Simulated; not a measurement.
# EuLi3, PBE: a self-consistent calculation at fixed positions

Program: an electronic-structure code (development build), plane waves with its own PAW datasets. The cell is a known structure type with other elements put in, at an estimated volume. It was generated, and needn't be a real material.

## Input

Lengths are in Å, energies in eV and positions fractional. Keys for the starting density, mixing and convergence are left out.

```yaml
crystal:
  lattice:
    - [0.0, 3.371823, 3.371823]
    - [3.371823, 0.0, 3.371823]
    - [3.371823, 3.371823, 0.0]
  atoms:
    - { symbol: Eu, position: [0.0, 0.0, 0.0] }
    - { symbol: Li, position: [0.5, 0.5, 0.5] }
    - { symbol: Li, position: [0.25, 0.25, 0.25] }
    - { symbol: Li, position: [0.75, 0.75, 0.75] }
kpoints:
  mp_grid: { grid: [5, 5, 5], shift: [0.0, 0.0, 0.0] }
magnetization:
  spin_polarized: false
scf:
  occupations: { method: fermi_dirac }
  lower_state_search: "off"
hamiltonian:
  pseudopotentials: { kind: paw }
  xc: pbe
basis:
  ecutwfc: 420
```

## Result

- Free energy: -9372.6114 eV per cell, -2343.1529 eV per atom (its zero depends on the PAW datasets)
- Energy extrapolated to zero smearing: -9372.1138 eV per cell
- Valence electrons: 26
- k-points at the start of the run: 10
- Spin: not polarised

Electrons near each atom are the smooth valence density's integral over a sphere (radii in Å: Eu 1.40, Li 1.40). The spheres may overlap, only waves up to 11 Å⁻¹ are summed, and the values aren't ionic charges.

| Atom | Electrons |
|---|---|
| Eu 1 | 14.77 |
| Li 2 | 2.73 |
| Li 3 | 2.79 |
| Li 4 | 2.79 |

Long-wave Fourier components of the smooth valence density, as its integral over the cell times exp(-iG·r), in electrons:

| h k l | d, Å | Re | Im |
|---|---|---|---|
| 0 0 1 | 3.893 | 9.47 | 0.00 |
| 0 1 0 | 3.893 | 9.47 | 0.00 |
| 1 0 0 | 3.893 | 9.47 | 0.00 |
| 1 1 1 | 3.893 | 9.47 | 0.00 |
| 0 1 1 | 3.372 | 8.60 | 0.00 |
| 1 0 1 | 3.372 | 8.60 | 0.00 |
| 1 1 0 | 3.372 | 8.60 | 0.00 |
| 0 1 -1 | 2.384 | 12.4 | 0.00 |
| 1 0 -1 | 2.384 | 12.4 | 0.00 |
| 1 1 2 | 2.384 | 12.4 | 0.00 |
| 1 2 1 | 2.384 | 12.4 | 0.00 |
| 1 -1 0 | 2.384 | 12.4 | 0.00 |
| 2 1 1 | 2.384 | 12.4 | 0.00 |
| 0 1 2 | 2.033 | 4.65 | 0.00 |

This state isn't known to be the ground state.
